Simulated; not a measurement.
# Na8O16B8, a composed functional: a self-consistent calculation at fixed positions

Program: an electronic-structure code (development build), plane waves with its own PAW datasets. The cell is a slab in vacuum. It was generated, and needn't be a real material.

## Input

Lengths are in Å, energies in eV and positions fractional. Keys for the starting density, mixing and convergence are left out.

```yaml
crystal:
  lattice:
    - [4.847491, 0.0, 0.0]
    - [0.096541, -8.496312, 0.0]
    - [0.0, 0.0, 16.422051]
  atoms:
    - { symbol: Na, position: [0.951537, 0.815442, 0.045696] }
    - { symbol: Na, position: [0.040978, 0.413125, 0.281564] }
    - { symbol: Na, position: [0.502469, 0.036991, 0.064098] }
    - { symbol: Na, position: [0.509472, 0.626104, 0.314328] }
    - { symbol: Na, position: [0.58129, 0.346832, 0.018664] }
    - { symbol: Na, position: [0.536803, 0.955228, 0.249089] }
    - { symbol: Na, position: [0.032398, 0.478183, 0.083095] }
    - { symbol: Na, position: [0.043673, 0.072502, 0.348963] }
    - { symbol: O, position: [0.070281, 0.043488, 0.071833] }
    - { symbol: O, position: [0.078567, 0.684421, 0.303274] }
    - { symbol: O, position: [0.547179, 0.761484, 0.054796] }
    - { symbol: O, position: [0.583884, 0.338135, 0.291285] }
    - { symbol: O, position: [0.57998, 0.455916, 0.117818] }
    - { symbol: O, position: [0.583824, 0.044732, 0.370976] }
    - { symbol: O, position: [0.123703, 0.944033, 0.23184] }
    - { symbol: O, position: [0.086123, 0.593217, 0.477001] }
    - { symbol: O, position: [0.163317, 0.684688, 0.152105] }
    - { symbol: O, position: [0.183213, 0.311305, 0.37307] }
    - { symbol: O, position: [0.660374, 0.742929, 0.218711] }
    - { symbol: O, position: [0.648552, 0.345665, 0.469516] }
    - { symbol: O, position: [0.675472, 0.145268, 0.153808] }
    - { symbol: O, position: [0.660854, 0.75967, 0.403765] }
    - { symbol: O, position: [0.190312, 0.268476, 0.183297] }
    - { symbol: O, position: [0.132225, 0.890034, 0.442451] }
    - { symbol: B, position: [0.051199, 0.744439, 0.208604] }
    - { symbol: B, position: [0.993137, 0.367555, 0.466835] }
    - { symbol: B, position: [0.499494, 0.660676, 0.136467] }
    - { symbol: B, position: [0.541655, 0.261174, 0.363896] }
    - { symbol: B, position: [0.48453, 0.295624, 0.189573] }
    - { symbol: B, position: [0.515179, 0.901821, 0.440881] }
    - { symbol: B, position: [0.028892, 0.101669, 0.157779] }
    - { symbol: B, position: [0.011865, 0.727305, 0.389657] }
kpoints:
  mp_grid: { grid: [4, 2, 1], shift: [0.5, 0.5, 0.0] }
magnetization:
  spin_polarized: false
scf:
  occupations: { method: fermi_dirac, width: 0.0496 }
  lower_state_search: "off"
hamiltonian:
  pseudopotentials: { kind: paw }
  xc: { exchange: r2scan, correlation: pbe }
basis:
  ecutwfc: 500
```

## Result

- Free energy: -22258.0191 eV per cell, -695.5631 eV per atom (its zero depends on the PAW datasets)
- Energy extrapolated to zero smearing: -22258.0052 eV per cell
- Valence electrons: 192
- k-points at the start of the run: 4
- Spin: not polarised

Electrons near each atom are the smooth valence density's integral over a sphere (radii in Å: Na 1.40, O 0.95, B 1.15). The spheres may overlap, only waves up to 11 Å⁻¹ are summed, and the values aren't ionic charges.

| Atom | Electrons |
|---|---|
| Na 1 | 8.69 |
| Na 2 | 8.93 |
| Na 3 | 8.79 |
| Na 4 | 8.87 |
| Na 5 | 8.62 |
| Na 6 | 8.94 |
| Na 7 | 8.37 |
| Na 8 | 8.60 |
| O 9 | 5.79 |
| O 10 | 5.88 |
| O 11 | 5.70 |
| O 12 | 5.90 |
| O 13 | 5.71 |
| O 14 | 5.65 |
| O 15 | 5.68 |
| O 16 | 5.43 |
| O 17 | 6.16 |
| O 18 | 5.68 |
| O 19 | 5.73 |
| O 20 | 5.50 |
| O 21 | 5.76 |
| O 22 | 5.77 |
| O 23 | 5.88 |
| O 24 | 5.57 |
| B 25 | 4.61 |
| B 26 | 2.24 |
| B 27 | 3.04 |
| B 28 | 3.30 |
| B 29 | 3.28 |
| B 30 | 2.75 |
| B 31 | 3.14 |
| B 32 | 3.06 |

Long-wave Fourier components of the smooth valence density, as the integral over the cell of the density times exp(-iG·r), in electrons:

| h k l | d, Å | Re | Im |
|---|---|---|---|
| 0 0 1 | 16.422 | 10.5 | -123 |
| 0 1 0 | 8.496 | 1.85 | 5.56 |
| 0 0 2 | 8.211 | -3.49 | -4.92 |
| 0 1 1 | 7.546 | 7.32 | -4.36 |
| 0 1 -1 | 7.546 | 0.23 | 2.75 |
| 0 1 2 | 5.904 | -1.69 | 1.42 |
| 0 1 -2 | 5.904 | -2.35 | -0.42 |
| 0 0 3 | 5.474 | 13.1 | -37.1 |
| 1 0 0 | 4.847 | -1.90 | 0.10 |
| 1 0 1 | 4.649 | -12.0 | 6.80 |
| 1 0 -1 | 4.649 | -4.31 | 3.95 |
| 0 1 3 | 4.602 | 4.71 | -6.32 |
| 0 1 -3 | 4.602 | 3.94 | 4.18 |
| 0 2 0 | 4.248 | -2.64 | 12.2 |

This state isn't known to be the ground state.
